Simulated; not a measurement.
# Tl4Ca2O7Os, PBE: a self-consistent calculation at fixed positions

Program: an electronic-structure code (development build), plane waves with its own PAW datasets. The cell is a crystal's, with a point defect. It was generated, and needn't be a real material.

## Input

Lengths are in Å, energies in eV and positions fractional. Keys for the starting density, mixing and convergence are left out.

```yaml
crystal:
  lattice:
    - [3.403586, -0.003875, 0.006167]
    - [1.708214, -5.609249, -0.030489]
    - [-0.019434, -0.063837, -10.67278]
  atoms:
    - { symbol: Tl, position: [0.33119, 0.262998, 0.930524] }
    - { symbol: Tl, position: [0.625586, 0.725716, 0.419912] }
    - { symbol: Tl, position: [0.598261, 0.7242, 0.080982] }
    - { symbol: Tl, position: [0.392818, 0.250749, 0.564744] }
    - { symbol: Ca, position: [0.094655, 0.791347, 0.753966] }
    - { symbol: Ca, position: [0.881947, 0.185667, 0.255276] }
    - { symbol: O, position: [0.25255, 0.419775, 0.374818] }
    - { symbol: O, position: [0.726916, 0.589973, 0.878461] }
    - { symbol: O, position: [0.714146, 0.576548, 0.631455] }
    - { symbol: O, position: [0.322724, 0.443204, 0.123159] }
    - { symbol: Os, position: [0.005531, 0.002236, 0.002622] }
    - { symbol: O, position: [0.013389, 0.983219, 0.502376] }
    - { symbol: O, position: [0.454753, 0.076722, 0.742874] }
    - { symbol: O, position: [0.49817, 0.950765, 0.253571] }
kpoints:
  mp_grid: { grid: [6, 3, 2], shift: [0.5, 0.0, 0.0] }
magnetization:
  spin_polarized: false
scf:
  occupations: { method: fermi_dirac }
  lower_state_search: "off"
hamiltonian:
  pseudopotentials: { kind: paw }
  xc: pbe
basis:
  ecutwfc: 420
```

## Result

- Free energy: -64755.9362 eV per cell, -4625.4240 eV per atom (its zero depends on the PAW datasets)
- Energy extrapolated to zero smearing: -64755.7739 eV per cell
- Valence electrons: 130
- k-points at the start of the run: 18
- Spin: not polarised

Electrons near each atom are the smooth valence density's integral over a sphere (radii in Å: Tl 1.40, Ca 1.40, O 0.95, Os 1.40). The spheres may overlap, only waves up to 11 Å⁻¹ are summed, and the values aren't ionic charges.

| Atom | Electrons |
|---|---|
| Tl 1 | 11.73 |
| Tl 2 | 11.21 |
| Tl 3 | 11.70 |
| Tl 4 | 11.25 |
| Ca 5 | 8.62 |
| Ca 6 | 8.74 |
| O 7 | 5.53 |
| O 8 | 5.51 |
| O 9 | 5.48 |
| O 10 | 5.55 |
| Os 11 | 15.43 |
| O 12 | 5.54 |
| O 13 | 5.60 |
| O 14 | 5.67 |

Long-wave Fourier components of the smooth valence density, as its integral over the cell times exp(-iG·r), in electrons:

| h k l | d, Å | Re | Im |
|---|---|---|---|
| 0 0 1 | 10.672 | 9.00 | -1.85 |
| 0 1 0 | 5.607 | 10.7 | 0.58 |
| 0 0 2 | 5.336 | 16.3 | 0.37 |
| 0 1 1 | 4.988 | 6.19 | 0.50 |
| 0 1 -1 | 4.939 | 5.96 | 0.94 |
| 0 1 2 | 3.889 | 1.28 | -1.97 |
| 0 1 -2 | 3.842 | 0.22 | -1.28 |
| 0 0 3 | 3.557 | 6.93 | -1.36 |
| 1 1 0 | 3.259 | -7.75 | -2.20 |
| 1 0 0 | 3.255 | -9.79 | -2.68 |
| 1 0 -1 | 3.119 | 0.68 | -4.46 |
| 1 1 -1 | 3.117 | 12.2 | 0.61 |
| 1 1 1 | 3.117 | 0.05 | -4.88 |
| 1 0 1 | 3.107 | 9.94 | 0.55 |

This state isn't known to be the ground state.
